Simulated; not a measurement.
# F12Sb2Mn, r2SCAN +U: a self-consistent calculation at fixed positions

Program: an electronic-structure code (development build), plane waves with its own PAW datasets. The cell matches entry 1535152 of the Crystallography Open Database, at 1.049 times its volume per atom.

## Input

Lengths are in Å, energies in eV and positions fractional. Keys for the starting density, mixing and convergence are left out.

```yaml
crystal:
  lattice:
    - [5.25668374, 0.0, 0.0]
    - [2.60020393, 5.00346258, 0.0]
    - [0.13074134, 2.73916613, 8.59900174]
  atoms:
    - { symbol: F, position: [0.958, 0.2364, 0.5706] }
    - { symbol: F, position: [0.042, 0.7636, 0.4294] }
    - { symbol: F, position: [0.975, 0.2397, 0.8626] }
    - { symbol: F, position: [0.025, 0.7603, 0.1374] }
    - { symbol: Sb, position: [0.23136, 0.99248, 0.76257] }
    - { symbol: Sb, position: [0.76864, 0.00752, 0.23743] }
    - { symbol: F, position: [0.519, 0.7717, 0.9325] }
    - { symbol: F, position: [0.481, 0.2283, 0.0675] }
    - { symbol: Mn, position: [0.5, 0.5, 0.5] }
    - { symbol: F, position: [0.4715, 0.7789, 0.631] }
    - { symbol: F, position: [0.5285, 0.2211, 0.369] }
    - { symbol: F, position: [0.05, 0.7649, 0.7903] }
    - { symbol: F, position: [0.95, 0.2351, 0.2097] }
    - { symbol: F, position: [0.4104, 0.232, 0.6904] }
    - { symbol: F, position: [0.5896, 0.768, 0.3096] }
kpoints:
  mp_grid: { grid: [4, 4, 2], shift: [0.0, 0.0, 0.0] }
magnetization:
  spin_polarized: false
scf:
  occupations: { method: fermi_dirac }
  lower_state_search: "off"
hamiltonian:
  pseudopotentials: { kind: paw }
  xc: r2scan
  hubbard:
    projectors: all-electron-ortho-atomic
    sites: [{ species: Mn, l: d, u_eff: 5.57 }]
basis:
  ecutwfc: 500
```

## Result

- Free energy: -26616.2741 eV per cell, -1774.4183 eV per atom (its zero depends on the PAW datasets)
- Energy extrapolated to zero smearing: -26616.2048 eV per cell
- Valence electrons: 129
- k-points at the start of the run: 20
- Spin: not polarised

Electrons near each atom are the smooth valence density's integral over a sphere (radii in Å: F 0.96, Sb 1.40, Mn 1.40). The spheres may overlap, only waves up to 11 Å⁻¹ are summed, and the values aren't ionic charges.

| Atom | Electrons |
|---|---|
| F 1 | 6.76 |
| F 2 | 6.76 |
| F 3 | 6.75 |
| F 4 | 6.75 |
| Sb 5 | 14.10 |
| Sb 6 | 14.10 |
| F 7 | 6.74 |
| F 8 | 6.74 |
| Mn 9 | 13.84 |
| F 10 | 6.77 |
| F 11 | 6.77 |
| F 12 | 6.74 |
| F 13 | 6.74 |
| F 14 | 6.77 |
| F 15 | 6.77 |

Eigenvalues of the Hubbard occupation matrices (for one spin):

- Mn 9 3d: 0.06 0.06 0.53 1.00 1.00

Long-wave Fourier components of the smooth valence density, as the integral over the cell of the density times exp(-iG·r), in electrons:

| h k l | d, Å | Re | Im |
|---|---|---|---|
| 0 0 1 | 8.599 | -13.6 | 0.00 |
| 0 1 1 | 4.838 | 12.6 | 0.00 |
| 0 1 0 | 4.767 | 18.7 | 0.00 |
| 1 0 0 | 4.623 | -8.47 | 0.00 |
| 1 1 0 | 4.582 | 16.8 | 0.00 |
| 1 1 1 | 4.344 | 16.9 | 0.00 |
| 1 0 -1 | 4.317 | -16.1 | 0.00 |
| 0 0 2 | 4.300 | -16.0 | 0.00 |
| 1 0 1 | 3.865 | 40.5 | 0.00 |
| 0 1 2 | 3.821 | -40.5 | 0.00 |
| 1 1 -1 | 3.799 | -39.7 | 0.00 |
| 0 1 -1 | 3.718 | 13.0 | 0.00 |
| 1 1 2 | 3.422 | 12.8 | 0.00 |
| 1 0 -2 | 3.379 | -14.9 | 0.00 |

This state isn't known to be the ground state. Spin polarisation was switched off, and a magnetic state may lie much lower.
